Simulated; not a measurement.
# Li4O8Ga4, PBE: a self-consistent calculation at fixed positions

Program: an electronic-structure code (development build), plane waves with its own PAW datasets. The cell is strained, with displaced atoms. It was generated, and needn't be a real material.

## Input

Lengths are in Å, energies in eV and positions fractional. Keys for the starting density, mixing and convergence are left out.

```yaml
crystal:
  lattice:
    - [5.423296, -0.044014, -0.059372]
    - [-0.051944, 6.261103, 0.027885]
    - [-0.05508, 0.02192, 4.960227]
  atoms:
    - { symbol: Li, position: [0.419873, 0.139073, 0.493606] }
    - { symbol: Li, position: [0.589759, 0.877404, 0.991233] }
    - { symbol: Li, position: [0.090677, 0.632873, 0.012045] }
    - { symbol: Li, position: [0.923145, 0.378181, 0.501029] }
    - { symbol: O, position: [0.072815, 0.122171, 0.380989] }
    - { symbol: O, position: [0.933838, 0.905625, 0.866577] }
    - { symbol: O, position: [0.428484, 0.605386, 0.862824] }
    - { symbol: O, position: [0.573231, 0.375355, 0.356359] }
    - { symbol: Ga, position: [0.071444, 0.134185, 0.001566] }
    - { symbol: Ga, position: [0.902085, 0.867969, 0.495282] }
    - { symbol: Ga, position: [0.443359, 0.618847, 0.480348] }
    - { symbol: Ga, position: [0.585482, 0.356113, 0.983525] }
    - { symbol: O, position: [0.430672, 0.133097, 0.894186] }
    - { symbol: O, position: [0.582455, 0.854589, 0.406165] }
    - { symbol: O, position: [0.098033, 0.610376, 0.389575] }
    - { symbol: O, position: [0.929227, 0.363075, 0.879917] }
kpoints:
  mp_grid: { grid: [4, 3, 4], shift: [0.5, 0.0, 0.0] }
magnetization:
  spin_polarized: false
scf:
  occupations: { method: fermi_dirac }
  lower_state_search: "off"
hamiltonian:
  pseudopotentials: { kind: paw }
  xc: pbe
basis:
  ecutwfc: 420
```

## Result

- Free energy: -20500.8615 eV per cell, -1281.3038 eV per atom (its zero depends on the PAW datasets)
- Energy extrapolated to zero smearing: -20500.8615 eV per cell
- Valence electrons: 112
- k-points at the start of the run: 24
- Spin: not polarised

Electrons near each atom are the smooth valence density's integral over a sphere (radii in Å: Li 1.40, O 0.95, Ga 1.40). The spheres may overlap, only waves up to 11 Å⁻¹ are summed, and the values aren't ionic charges.

| Atom | Electrons |
|---|---|
| Li 1 | 3.87 |
| Li 2 | 3.66 |
| Li 3 | 3.68 |
| Li 4 | 4.21 |
| O 5 | 5.73 |
| O 6 | 5.83 |
| O 7 | 5.73 |
| O 8 | 5.80 |
| Ga 9 | 13.64 |
| Ga 10 | 13.12 |
| Ga 11 | 13.71 |
| Ga 12 | 13.70 |
| O 13 | 5.84 |
| O 14 | 5.89 |
| O 15 | 5.71 |
| O 16 | 5.81 |

Long-wave Fourier components of the smooth valence density, as the integral over the cell of the density times exp(-iG·r), in electrons:

| h k l | d, Å | Re | Im |
|---|---|---|---|
| 0 1 0 | 6.260 | -0.80 | -3.13 |
| 1 0 0 | 5.422 | -1.07 | 2.73 |
| 0 0 1 | 4.959 | -0.61 | 0.06 |
| 1 -1 0 | 4.132 | 22.2 | 3.08 |
| 1 1 0 | 4.066 | 20.2 | 0.60 |
| 0 1 1 | 3.904 | 3.14 | -25.1 |
| 0 1 -1 | 3.871 | 0.43 | -27.4 |
| 1 0 -1 | 3.700 | 2.58 | -1.54 |
| 1 0 1 | 3.620 | 0.05 | -0.92 |
| 1 -1 -1 | 3.210 | -3.73 | -10.6 |
| 1 1 -1 | 3.161 | 3.23 | -8.27 |
| 1 -1 1 | 3.140 | -2.98 | -11.1 |
| 0 2 0 | 3.130 | -2.10 | -0.45 |
| 1 1 1 | 3.128 | 2.04 | -7.80 |

This state isn't known to be the ground state.
